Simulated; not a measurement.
# Ge6Yb10, PBE: a self-consistent calculation at fixed positions

Program: an electronic-structure code (development build), plane waves with its own PAW datasets. The cell matches entry 1533952 of the Crystallography Open Database, at 0.977 times its volume per atom.

## Input

Lengths are in Å, energies in eV and positions fractional. Keys for the starting density, mixing and convergence are left out.

```yaml
crystal:
  lattice:
    - [4.173688, 7.229037, 0.0]
    - [-4.173688, 7.229037, 0.0]
    - [0.0, 0.0, 6.4235]
  atoms:
    - { symbol: Ge, position: [0.6073, 0.3927, 0.25] }
    - { symbol: Ge, position: [0.6073, 0.0, 0.75] }
    - { symbol: Ge, position: [0.0, 0.6073, 0.25] }
    - { symbol: Ge, position: [0.3927, 0.6073, 0.75] }
    - { symbol: Ge, position: [0.3927, 0.0, 0.25] }
    - { symbol: Ge, position: [0.0, 0.3927, 0.75] }
    - { symbol: Yb, position: [0.3333, 0.3334, 0.0] }
    - { symbol: Yb, position: [0.6666, 0.6667, 0.5] }
    - { symbol: Yb, position: [0.6667, 0.6666, 0.0] }
    - { symbol: Yb, position: [0.3334, 0.3333, 0.5] }
    - { symbol: Yb, position: [0.252, 0.748, 0.25] }
    - { symbol: Yb, position: [0.252, 0.0, 0.75] }
    - { symbol: Yb, position: [0.0, 0.252, 0.25] }
    - { symbol: Yb, position: [0.748, 0.252, 0.75] }
    - { symbol: Yb, position: [0.748, 0.0, 0.25] }
    - { symbol: Yb, position: [0.0, 0.748, 0.75] }
kpoints:
  mp_grid: { grid: [3, 3, 3], shift: [0.0, 0.0, 0.0] }
magnetization:
  spin_polarized: false
scf:
  occupations: { method: fermi_dirac }
  lower_state_search: "off"
hamiltonian:
  pseudopotentials: { kind: paw }
  xc: pbe
basis:
  ecutwfc: 420
```

## Result

- Free energy: -163730.2052 eV per cell, -10233.1378 eV per atom (its zero depends on the PAW datasets)
- Energy extrapolated to zero smearing: -163729.5425 eV per cell
- Valence electrons: 324
- k-points at the start of the run: 10
- Spin: not polarised

Electrons near each atom are the smooth valence density's integral over a sphere (radii in Å: Ge 1.40, Yb 1.40). The spheres may overlap, only waves up to 11 Å⁻¹ are summed, and the values aren't ionic charges.

| Atom | Electrons |
|---|---|
| Ge 1 | 13.06 |
| Ge 2 | 13.06 |
| Ge 3 | 13.06 |
| Ge 4 | 13.06 |
| Ge 5 | 13.06 |
| Ge 6 | 13.06 |
| Yb 7 | 22.10 |
| Yb 8 | 22.10 |
| Yb 9 | 22.10 |
| Yb 10 | 22.10 |
| Yb 11 | 21.99 |
| Yb 12 | 21.99 |
| Yb 13 | 21.99 |
| Yb 14 | 21.99 |
| Yb 15 | 21.99 |
| Yb 16 | 21.99 |

Long-wave Fourier components of the smooth valence density, as its integral over the cell times exp(-iG·r), in electrons:

| h k l | d, Å | Re | Im |
|---|---|---|---|
| 0 1 0 | 7.229 | -15.9 | 0.00 |
| 1 0 0 | 7.229 | -15.9 | 0.00 |
| 1 1 0 | 7.229 | -15.9 | 0.00 |
| 0 1 1 | 4.802 | -0.02 | 0.00 |
| 0 1 -1 | 4.802 | -0.02 | 0.00 |
| 1 0 1 | 4.802 | 0.02 | 0.00 |
| 1 0 -1 | 4.802 | 0.02 | 0.00 |
| 1 -1 0 | 4.174 | 6.82 | 0.00 |
| 1 2 0 | 4.174 | 6.82 | 0.00 |
| 2 1 0 | 4.174 | 6.82 | 0.00 |
| 0 2 0 | 3.615 | -41.6 | 0.00 |
| 2 0 0 | 3.615 | -41.6 | 0.00 |
| 2 2 0 | 3.615 | -41.7 | 0.00 |
| 1 -1 1 | 3.500 | 25.1 | 0.00 |

This state isn't known to be the ground state.
